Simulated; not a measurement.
# LaSi2Cu2, r2SCAN: a self-consistent calculation at fixed positions

Program: an electronic-structure code (development build), plane waves with its own PAW datasets. The cell is a known structure type with other elements put in, at an estimated volume. It was generated, and needn't be a real material.

## Input

Lengths are in Å, energies in eV and positions fractional. Keys for the starting density, mixing and convergence are left out.

```yaml
crystal:
  lattice:
    - [0.0, 4.1377987, 0.0]
    - [4.1377987, 0.0, 0.0]
    - [2.06889985, 2.06889985, -5.19027029]
  atoms:
    - { symbol: La, position: [0.0, 0.0, 0.0] }
    - { symbol: Si, position: [0.38, 0.38, 0.24] }
    - { symbol: Si, position: [0.62, 0.62, 0.76] }
    - { symbol: Cu, position: [0.75, 0.25, 0.5] }
    - { symbol: Cu, position: [0.25, 0.75, 0.5] }
kpoints:
  mp_grid: { grid: [5, 5, 4], shift: [0.0, 0.0, 0.0] }
magnetization:
  spin_polarized: false
scf:
  occupations: { method: gaussian, width: 0.0465 }
  lower_state_search: "off"
hamiltonian:
  pseudopotentials: { kind: paw }
  xc: r2scan
basis:
  ecutwfc: 500
```

## Result

- Free energy: -20808.2521 eV per cell, -4161.6504 eV per atom (its zero depends on the PAW datasets)
- Energy extrapolated to zero smearing: -20808.2508 eV per cell
- Valence electrons: 57
- k-points at the start of the run: 33
- Spin: not polarised

Electrons near each atom are the smooth valence density's integral over a sphere (radii in Å: La 1.40, Si 1.40, Cu 1.40). The spheres may overlap, only waves up to 11 Å⁻¹ are summed, and the values aren't ionic charges.

| Atom | Electrons |
|---|---|
| La 1 | 8.23 |
| Si 2 | 3.48 |
| Si 3 | 3.48 |
| Cu 4 | 18.67 |
| Cu 5 | 18.67 |

Long-wave Fourier components of the smooth valence density, as its integral over the cell times exp(-iG·r), in electrons:

| h k l | d, Å | Re | Im |
|---|---|---|---|
| 0 0 1 | 5.190 | -26.6 | 0.00 |
| 0 1 0 | 3.844 | 2.94 | 0.00 |
| 1 0 0 | 3.844 | 2.94 | 0.00 |
| 0 1 1 | 3.844 | 2.94 | 0.00 |
| 1 0 1 | 3.844 | 2.94 | 0.00 |
| 1 1 1 | 2.926 | -23.2 | 0.00 |
| 1 -1 0 | 2.926 | -23.1 | 0.00 |
| 0 1 2 | 2.654 | 4.03 | 0.00 |
| 0 1 -1 | 2.654 | 4.02 | 0.00 |
| 1 0 2 | 2.654 | 4.03 | 0.00 |
| 1 0 -1 | 2.654 | 4.02 | 0.00 |
| 0 0 2 | 2.595 | 28.7 | 0.00 |
| 1 1 0 | 2.549 | 29.7 | 0.00 |
| 1 1 2 | 2.549 | 29.7 | 0.00 |

This state isn't known to be the ground state.
